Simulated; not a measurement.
# CuBr6Cs2, r2SCAN: a self-consistent calculation at fixed positions

Program: an electronic-structure code (development build), plane waves with its own PAW datasets. The cell is a known structure type with other elements put in, then strained and with its atoms displaced. It was generated, and needn't be a real material.

## Input

Lengths are in Å, energies in eV and positions fractional. Keys for the starting density, mixing and convergence are left out.

```yaml
crystal:
  lattice:
    - [0.033251, 5.244674, 5.159515]
    - [5.189109, 0.231081, 4.961684]
    - [5.516454, 5.374189, -0.096264]
  atoms:
    - { symbol: Cu, position: [0.007589, 0.020659, 0.000709] }
    - { symbol: Br, position: [0.784533, 0.19361, 0.234504] }
    - { symbol: Br, position: [0.223532, 0.759811, 0.250142] }
    - { symbol: Br, position: [0.225682, 0.785545, 0.771571] }
    - { symbol: Br, position: [0.763555, 0.242049, 0.764322] }
    - { symbol: Br, position: [0.209894, 0.219569, 0.819836] }
    - { symbol: Br, position: [0.76147, 0.771222, 0.243784] }
    - { symbol: Cs, position: [0.264786, 0.23459, 0.252412] }
    - { symbol: Cs, position: [0.791828, 0.757488, 0.711083] }
kpoints:
  mp_grid: { grid: [3, 3, 3], shift: [0.0, 0.0, 0.5] }
magnetization:
  spin_polarized: false
scf:
  occupations: { method: fermi_dirac, width: 0.0149 }
  lower_state_search: "off"
hamiltonian:
  pseudopotentials: { kind: paw }
  xc: r2scan
basis:
  ecutwfc: 500
```

## Result

- Free energy: -34767.7735 eV per cell, -3863.0859 eV per atom (its zero depends on the PAW datasets)
- Energy extrapolated to zero smearing: -34767.7713 eV per cell
- Valence electrons: 79
- k-points at the start of the run: 14
- Spin: not polarised

Electrons near each atom are the smooth valence density's integral over a sphere (radii in Å: Cu 1.40, Br 1.40, Cs 1.40). The spheres may overlap, only waves up to 11 Å⁻¹ are summed, and the values aren't ionic charges.

| Atom | Electrons |
|---|---|
| Cu 1 | 19.16 |
| Br 2 | 6.19 |
| Br 3 | 6.08 |
| Br 4 | 6.06 |
| Br 5 | 6.06 |
| Br 6 | 6.35 |
| Br 7 | 6.03 |
| Cs 8 | 6.69 |
| Cs 9 | 6.70 |

Long-wave Fourier components of the smooth valence density, as its integral over the cell times exp(-iG·r), in electrons:

| h k l | d, Å | Re | Im |
|---|---|---|---|
| 0 0 1 | 6.219 | 20.3 | -0.85 |
| 1 1 1 | 6.073 | 21.6 | -3.13 |
| 1 0 0 | 6.029 | 23.8 | -0.86 |
| 0 1 0 | 5.728 | 23.6 | -1.92 |
| 0 1 1 | 5.320 | 16.2 | -6.77 |
| 1 0 1 | 5.184 | 15.4 | -1.75 |
| 1 1 0 | 5.102 | 16.0 | -1.72 |
| 1 1 2 | 3.848 | 16.2 | -3.98 |
| 1 0 -1 | 3.792 | 17.0 | -4.50 |
| 2 1 1 | 3.678 | 15.9 | -5.81 |
| 0 1 -1 | 3.596 | 16.2 | -3.95 |
| 1 -1 0 | 3.591 | 16.6 | 0.41 |
| 1 2 1 | 3.581 | 16.3 | -5.13 |
| 0 1 2 | 3.299 | 14.9 | -2.60 |

This state isn't known to be the ground state.
